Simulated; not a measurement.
# VO4Hf2, r2SCAN: a self-consistent calculation at fixed positions

Program: an electronic-structure code (development build), plane waves with its own PAW datasets. The cell is a known structure type with other elements put in, at an estimated volume. It was generated, and needn't be a real material.

## Input

Lengths are in Å, energies in eV and positions fractional. Keys for the starting density, mixing and convergence are left out.

```yaml
crystal:
  lattice:
    - [0.0, 3.486514, 0.0]
    - [3.486514, 0.0, 0.0]
    - [1.743257, 1.743257, -5.632236]
  atoms:
    - { symbol: V, position: [0.0, 0.0, 0.0] }
    - { symbol: O, position: [0.5, 0.0, 0.0] }
    - { symbol: O, position: [0.0, 0.5, 0.0] }
    - { symbol: O, position: [0.146, 0.146, 0.708] }
    - { symbol: O, position: [0.854, 0.854, 0.292] }
    - { symbol: Hf, position: [0.354, 0.354, 0.292] }
    - { symbol: Hf, position: [0.646, 0.646, 0.708] }
kpoints:
  mp_grid: { grid: [5, 5, 3], shift: [0.5, 0.5, 0.5] }
magnetization:
  spin_polarized: false
scf:
  occupations: { method: methfessel_paxton, width: 0.1745 }
  lower_state_search: "off"
hamiltonian:
  pseudopotentials: { kind: paw }
  xc: r2scan
basis:
  ecutwfc: 500
```

## Result

- Free energy: -36657.6161 eV per cell, -5236.8023 eV per atom (its zero depends on the PAW datasets)
- Energy extrapolated to zero smearing: -36657.6142 eV per cell
- Valence electrons: 89
- k-points at the start of the run: 24
- Spin: not polarised

Electrons near each atom are the smooth valence density's integral over a sphere (radii in Å: V 1.40, O 0.95, Hf 1.40). The spheres may overlap, only waves up to 11 Å⁻¹ are summed, and the values aren't ionic charges.

| Atom | Electrons |
|---|---|
| V 1 | 17.23 |
| O 2 | 6.08 |
| O 3 | 6.08 |
| O 4 | 5.93 |
| O 5 | 5.93 |
| Hf 6 | 23.94 |
| Hf 7 | 23.94 |

Long-wave Fourier components of the smooth valence density, as its integral over the cell times exp(-iG·r), in electrons:

| h k l | d, Å | Re | Im |
|---|---|---|---|
| 0 0 1 | 5.632 | 7.41 | 0.00 |
| 0 1 0 | 3.331 | -7.71 | 0.00 |
| 0 1 1 | 3.331 | -7.70 | 0.00 |
| 1 0 0 | 3.331 | -7.71 | 0.00 |
| 1 0 1 | 3.331 | -7.70 | 0.00 |
| 0 0 2 | 2.816 | -19.4 | 0.00 |
| 0 1 2 | 2.555 | 28.6 | 0.00 |
| 0 1 -1 | 2.555 | 28.6 | 0.00 |
| 1 0 2 | 2.555 | 28.6 | 0.00 |
| 1 0 -1 | 2.555 | 28.6 | 0.00 |
| 1 1 1 | 2.465 | 36.9 | 0.00 |
| 1 -1 0 | 2.465 | 36.9 | 0.00 |
| 1 1 0 | 2.259 | -9.52 | 0.00 |
| 1 1 2 | 2.259 | -9.52 | 0.00 |

This state isn't known to be the ground state.
